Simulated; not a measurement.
# KF7Rh2, PBE: a self-consistent calculation at fixed positions

Program: an electronic-structure code (development build), plane waves with its own PAW datasets. The cell is a known structure type with other elements put in, then strained and with its atoms displaced. It was generated, and needn't be a real material.

## Input

Lengths are in Å, energies in eV and positions fractional. Keys for the starting density, mixing and convergence are left out.

```yaml
crystal:
  lattice:
    - [-0.029055, 3.829473, 3.890866]
    - [3.864252, -0.02247, 3.884281]
    - [3.84618, 3.804816, -0.004398]
  atoms:
    - { symbol: K, position: [0.47207, 0.512905, 0.513541] }
    - { symbol: F, position: [0.764545, 0.241903, 0.202793] }
    - { symbol: F, position: [0.219619, 0.798406, 0.207726] }
    - { symbol: F, position: [0.196465, 0.787596, 0.791293] }
    - { symbol: F, position: [0.781967, 0.249191, 0.739185] }
    - { symbol: F, position: [0.270971, 0.172217, 0.780035] }
    - { symbol: F, position: [0.75566, 0.772873, 0.23233] }
    - { symbol: F, position: [0.018714, 0.996146, 0.981845] }
    - { symbol: Rh, position: [0.242342, 0.246396, 0.236675] }
    - { symbol: Rh, position: [0.74006, 0.745349, 0.723367] }
kpoints:
  mp_grid: { grid: [4, 4, 4], shift: [0.0, 0.0, 0.0] }
magnetization:
  spin_polarized: false
scf:
  occupations: { method: fermi_dirac, width: 0.0646 }
  lower_state_search: "off"
hamiltonian:
  pseudopotentials: { kind: paw }
  xc: pbe
basis:
  ecutwfc: 420
```

## Result

- Free energy: -19977.1546 eV per cell, -1997.7155 eV per atom (its zero depends on the PAW datasets)
- Energy extrapolated to zero smearing: -19976.9757 eV per cell
- Valence electrons: 92
- k-points at the start of the run: 36
- Spin: not polarised

Electrons near each atom are the smooth valence density's integral over a sphere (radii in Å: K 1.40, F 0.96, Rh 1.40). The spheres may overlap, only waves up to 11 Å⁻¹ are summed, and the values aren't ionic charges.

| Atom | Electrons |
|---|---|
| K 1 | 8.58 |
| F 2 | 6.60 |
| F 3 | 6.65 |
| F 4 | 6.66 |
| F 5 | 6.63 |
| F 6 | 6.67 |
| F 7 | 6.63 |
| F 8 | 6.62 |
| Rh 9 | 15.46 |
| Rh 10 | 15.47 |

Long-wave Fourier components of the smooth valence density, as its integral over the cell times exp(-iG·r), in electrons:

| h k l | d, Å | Re | Im |
|---|---|---|---|
| 1 0 0 | 4.483 | 3.57 | -1.38 |
| 0 1 0 | 4.473 | 6.71 | 0.83 |
| 0 0 1 | 4.445 | 4.64 | 1.23 |
| 1 1 1 | 4.438 | 6.43 | 0.58 |
| 1 1 0 | 3.890 | -0.89 | -4.51 |
| 0 1 1 | 3.869 | -0.04 | -1.47 |
| 1 0 1 | 3.828 | -0.47 | -5.53 |
| 1 0 -1 | 2.747 | 19.8 | -3.45 |
| 1 2 1 | 2.739 | 20.1 | 1.37 |
| 1 -1 0 | 2.738 | 19.4 | -4.73 |
| 2 1 1 | 2.729 | 18.4 | 7.56 |
| 0 1 -1 | 2.728 | 20.6 | -2.35 |
| 1 1 2 | 2.705 | 19.2 | 4.38 |
| 2 1 0 | 2.346 | 3.54 | -1.72 |

This state isn't known to be the ground state.
